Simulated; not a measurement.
# CeHg4, PBE: a self-consistent calculation at fixed positions

Program: an electronic-structure code (development build), plane waves with its own PAW datasets. The cell is a crystal's, with a point defect. It was generated, and needn't be a real material.

## Input

Lengths are in Å, energies in eV and positions fractional. Keys for the starting density, mixing and convergence are left out.

```yaml
crystal:
  lattice:
    - [5.22053, 0.020129, 0.049313]
    - [-2.592833, 4.213753, -0.044421]
    - [0.070647, -0.032696, 7.173391]
  atoms:
    - { symbol: Ce, position: [0.982912, 0.934216, 0.980759] }
    - { symbol: Hg, position: [0.298552, 0.680229, 0.276165] }
    - { symbol: Hg, position: [0.316442, 0.67614, 0.771985] }
    - { symbol: Hg, position: [0.670215, 0.373816, 0.243558] }
    - { symbol: Hg, position: [0.648487, 0.253559, 0.736739] }
kpoints:
  mp_grid: { grid: [4, 4, 3], shift: [0.0, 0.0, 0.0] }
magnetization:
  spin_polarized: true
  magnetic_field: -16.0
scf:
  occupations: { method: fermi_dirac }
hamiltonian:
  pseudopotentials: { kind: paw }
  xc: pbe
basis:
  ecutwfc: 420
```

## Result

- Free energy: -61829.2434 eV per cell, -12365.8487 eV per atom (its zero depends on the PAW datasets)
- Energy extrapolated to zero smearing: -61829.0826 eV per cell
- Valence electrons: 92
- k-points at the start of the run: 26
- Spin: collinear
- Total spin moment of the cell: about -1.3 μB

Electrons near each atom are the smooth valence density's integral over a sphere (radii in Å: Ce 1.40, Hg 1.40). The spheres may overlap, only waves up to 11 Å⁻¹ are summed, and the values aren't ionic charges. The spin moments are the program's own, from other spheres that don't overlap.

| Atom | Electrons | Spin moment, μB |
|---|---|---|
| Ce 1 | 9.28 | -1.08 |
| Hg 2 | 18.55 | 0.00 |
| Hg 3 | 18.72 | 0.00 |
| Hg 4 | 18.59 | 0.00 |
| Hg 5 | 18.67 | 0.00 |

Long-wave Fourier components of the smooth valence density, as its integral over the cell times exp(-iG·r), in electrons:

| h k l | d, Å | Re | Im |
|---|---|---|---|
| 0 0 1 | 7.172 | 8.47 | 1.21 |
| 1 0 0 | 4.457 | -21.0 | -2.20 |
| 1 -1 0 | 4.424 | -31.9 | -4.23 |
| 0 1 0 | 4.224 | -18.4 | 4.26 |
| 1 0 1 | 3.805 | 7.01 | -1.80 |
| 1 -1 1 | 3.802 | 0.87 | -7.02 |
| 1 0 -1 | 3.766 | 5.93 | 3.08 |
| 1 -1 -1 | 3.730 | 13.2 | 3.41 |
| 0 1 -1 | 3.654 | 1.16 | -7.25 |
| 0 1 1 | 3.625 | 8.98 | 12.8 |
| 0 0 2 | 3.586 | -49.5 | 6.42 |
| 1 -1 2 | 2.815 | 25.0 | -1.18 |
| 1 0 2 | 2.810 | 33.4 | 1.97 |
| 1 0 -2 | 2.778 | 15.4 | 1.59 |

This state isn't known to be the ground state. An open f shell has many self-consistent states, and a run often ends in a higher one.
